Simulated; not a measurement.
# P4Cu2Y2, r2SCAN: a self-consistent calculation at fixed positions

Program: an electronic-structure code (development build), plane waves with its own PAW datasets. The cell is strained, with displaced atoms. It was generated, and needn't be a real material.

## Input

Lengths are in Å, energies in eV and positions fractional. Keys for the starting density, mixing and convergence are left out.

```yaml
crystal:
  lattice:
    - [2.600976, 2.642709, 0.061237]
    - [2.547149, -2.589456, -0.061899]
    - [0.001213, -0.223233, -9.672672]
  atoms:
    - { symbol: P, position: [0.249039, 0.261708, 0.995934] }
    - { symbol: P, position: [0.738486, 0.732952, 0.003624] }
    - { symbol: Cu, position: [0.253294, 0.233603, 0.496004] }
    - { symbol: Cu, position: [0.738356, 0.756686, 0.499274] }
    - { symbol: "Y", position: [0.239765, 0.741244, 0.769451] }
    - { symbol: "Y", position: [0.75038, 0.251587, 0.226399] }
    - { symbol: P, position: [0.26878, 0.74678, 0.342674] }
    - { symbol: P, position: [0.731463, 0.264167, 0.651666] }
kpoints:
  mp_grid: { grid: [5, 5, 2], shift: [0.5, 0.5, 0.5] }
magnetization:
  spin_polarized: false
scf:
  occupations: { method: fermi_dirac }
  lower_state_search: "off"
hamiltonian:
  pseudopotentials: { kind: paw }
  xc: r2scan
basis:
  ecutwfc: 500
```

## Result

- Free energy: -24026.1752 eV per cell, -3003.2719 eV per atom (its zero depends on the PAW datasets)
- Energy extrapolated to zero smearing: -24026.1369 eV per cell
- Valence electrons: 80
- k-points at the start of the run: 25
- Spin: not polarised

Electrons near each atom are the smooth valence density's integral over a sphere (radii in Å: P 1.39, Cu 1.40, Y 1.40). The spheres may overlap, only waves up to 11 Å⁻¹ are summed, and the values aren't ionic charges.

| Atom | Electrons |
|---|---|
| P 1 | 4.60 |
| P 2 | 4.60 |
| Cu 3 | 19.04 |
| Cu 4 | 19.07 |
| Y 5 | 9.01 |
| Y 6 | 9.04 |
| P 7 | 4.92 |
| P 8 | 4.92 |

Long-wave Fourier components of the smooth valence density, as its integral over the cell times exp(-iG·r), in electrons:

| h k l | d, Å | Re | Im |
|---|---|---|---|
| 0 0 1 | 9.665 | -30.2 | -0.59 |
| 0 0 2 | 4.832 | 22.9 | 0.54 |
| 1 0 0 | 3.706 | -1.85 | -0.02 |
| 0 1 0 | 3.630 | 1.13 | 0.06 |
| 1 0 -1 | 3.498 | -6.33 | -0.29 |
| 0 1 1 | 3.436 | -10.8 | -0.63 |
| 1 0 1 | 3.424 | 9.54 | 0.52 |
| 0 1 -1 | 3.362 | 5.62 | 0.27 |
| 0 0 3 | 3.222 | -26.5 | -1.27 |
| 1 0 -2 | 2.988 | -8.61 | 0.10 |
| 0 1 2 | 2.950 | -3.08 | 0.05 |
| 1 0 2 | 2.896 | 4.89 | 0.20 |
| 0 1 -2 | 2.857 | 7.06 | -0.23 |
| 1 -1 0 | 2.614 | 18.3 | -0.22 |

This state isn't known to be the ground state.
